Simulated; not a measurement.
# TlBrF4, r2SCAN: a self-consistent calculation at fixed positions

Program: an electronic-structure code (development build), plane waves with its own PAW datasets. The cell is a known structure type with other elements put in, at an estimated volume. It was generated, and needn't be a real material.

## Input

Lengths are in Å, energies in eV and positions fractional. Keys for the starting density, mixing and convergence are left out.

```yaml
crystal:
  lattice:
    - [0.0, 4.020671, 4.020671]
    - [4.020671, 0.0, 4.020671]
    - [4.020671, 4.020671, 0.0]
  atoms:
    - { symbol: Tl, position: [0.5, 0.5, 0.5] }
    - { symbol: Br, position: [0.0, 0.0, 0.0] }
    - { symbol: F, position: [0.127, 0.127, 0.127] }
    - { symbol: F, position: [0.619, 0.127, 0.127] }
    - { symbol: F, position: [0.127, 0.127, 0.619] }
    - { symbol: F, position: [0.127, 0.619, 0.127] }
kpoints:
  mp_grid: { grid: [4, 4, 4], shift: [0.0, 0.0, 0.0] }
magnetization:
  spin_polarized: false
scf:
  occupations: { method: methfessel_paxton, width: 0.1001 }
  lower_state_search: "off"
hamiltonian:
  pseudopotentials: { kind: paw }
  xc: r2scan
basis:
  ecutwfc: 500
```

## Result

- Free energy: -17478.8719 eV per cell, -2913.1453 eV per atom (its zero depends on the PAW datasets)
- Energy extrapolated to zero smearing: -17478.8747 eV per cell
- Valence electrons: 48
- k-points at the start of the run: 8
- Spin: not polarised

Electrons near each atom are the smooth valence density's integral over a sphere (radii in Å: Tl 1.40, Br 1.40, F 0.96). The spheres may overlap, only waves up to 11 Å⁻¹ are summed, and the values aren't ionic charges.

| Atom | Electrons |
|---|---|
| Tl 1 | 11.06 |
| Br 2 | 7.89 |
| F 3 | 6.74 |
| F 4 | 6.74 |
| F 5 | 6.74 |
| F 6 | 6.74 |

Long-wave Fourier components of the smooth valence density, as its integral over the cell times exp(-iG·r), in electrons:

| h k l | d, Å | Re | Im |
|---|---|---|---|
| 0 0 1 | 4.643 | 3.52 | -9.43 |
| 0 1 0 | 4.643 | 3.52 | -9.43 |
| 1 0 0 | 4.643 | 3.52 | -9.43 |
| 1 1 1 | 4.643 | 3.52 | 9.43 |
| 0 1 1 | 4.021 | 12.0 | 0.00 |
| 1 0 1 | 4.021 | 12.0 | 0.00 |
| 1 1 0 | 4.021 | 12.0 | 0.00 |
| 0 1 -1 | 2.843 | 8.87 | 0.00 |
| 1 0 -1 | 2.843 | 8.87 | 0.00 |
| 1 1 2 | 2.843 | 8.87 | 0.00 |
| 1 2 1 | 2.843 | 8.87 | 0.00 |
| 1 -1 0 | 2.843 | 8.87 | 0.00 |
| 2 1 1 | 2.843 | 8.87 | 0.00 |
| 0 1 2 | 2.425 | -10.6 | -6.64 |

This state isn't known to be the ground state.
